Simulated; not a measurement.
# NdPb3, PBE: a self-consistent calculation at fixed positions

Program: an electronic-structure code (development build), plane waves with its own PAW datasets. The cell is strained, with displaced atoms. It was generated, and needn't be a real material.

## Input

Lengths are in Å, energies in eV and positions fractional. Keys for the starting density, mixing and convergence are left out.

```yaml
crystal:
  lattice:
    - [4.871827, -0.001436, -0.0019]
    - [-0.001436, 4.871423, 0.001816]
    - [-0.0019, 0.001816, 4.867149]
  atoms:
    - { symbol: Nd, position: [0.998038, 0.0756, 0.975675] }
    - { symbol: Pb, position: [0.987587, 0.539235, 0.53864] }
    - { symbol: Pb, position: [0.463681, 0.974504, 0.409592] }
    - { symbol: Pb, position: [0.47794, 0.514524, 0.065409] }
kpoints:
  mp_grid: { grid: [4, 4, 4], shift: [0.0, 0.0, 0.0] }
magnetization:
  spin_polarized: false
scf:
  occupations: { method: fermi_dirac }
  lower_state_search: "off"
hamiltonian:
  pseudopotentials: { kind: paw }
  xc: pbe
basis:
  ecutwfc: 420
```

## Result

- Free energy: -43049.2548 eV per cell, -10762.3137 eV per atom (its zero depends on the PAW datasets)
- Energy extrapolated to zero smearing: -43048.9514 eV per cell
- Valence electrons: 56
- k-points at the start of the run: 36
- Spin: not polarised

Electrons near each atom are the smooth valence density's integral over a sphere (radii in Å: Nd 1.40, Pb 1.40). The spheres may overlap, only waves up to 11 Å⁻¹ are summed, and the values aren't ionic charges.

| Atom | Electrons |
|---|---|
| Nd 1 | 11.57 |
| Pb 2 | 12.07 |
| Pb 3 | 12.15 |
| Pb 4 | 12.14 |

Long-wave Fourier components of the smooth valence density, as the integral over the cell of the density times exp(-iG·r), in electrons:

| h k l | d, Å | Re | Im |
|---|---|---|---|
| 1 0 0 | 4.872 | -0.29 | -2.96 |
| 0 1 0 | 4.871 | -1.54 | 0.66 |
| 0 0 1 | 4.867 | 0.33 | -5.93 |
| 1 -1 0 | 3.446 | -1.58 | 2.21 |
| 1 0 -1 | 3.445 | 0.22 | -11.1 |
| 0 1 1 | 3.444 | 0.82 | -8.03 |
| 1 1 0 | 3.444 | -1.01 | -4.84 |
| 1 0 1 | 3.442 | -3.16 | 11.0 |
| 0 1 -1 | 3.442 | -1.31 | -3.79 |
| 1 -1 -1 | 2.814 | 23.2 | 6.53 |
| 1 1 -1 | 2.811 | 24.9 | -1.13 |
| 1 1 1 | 2.811 | 22.5 | -1.41 |
| 1 -1 1 | 2.811 | 24.1 | 7.01 |
| 2 0 0 | 2.436 | 21.3 | 5.14 |

This state isn't known to be the ground state. Spin polarisation was switched off, and a magnetic state may lie much lower.
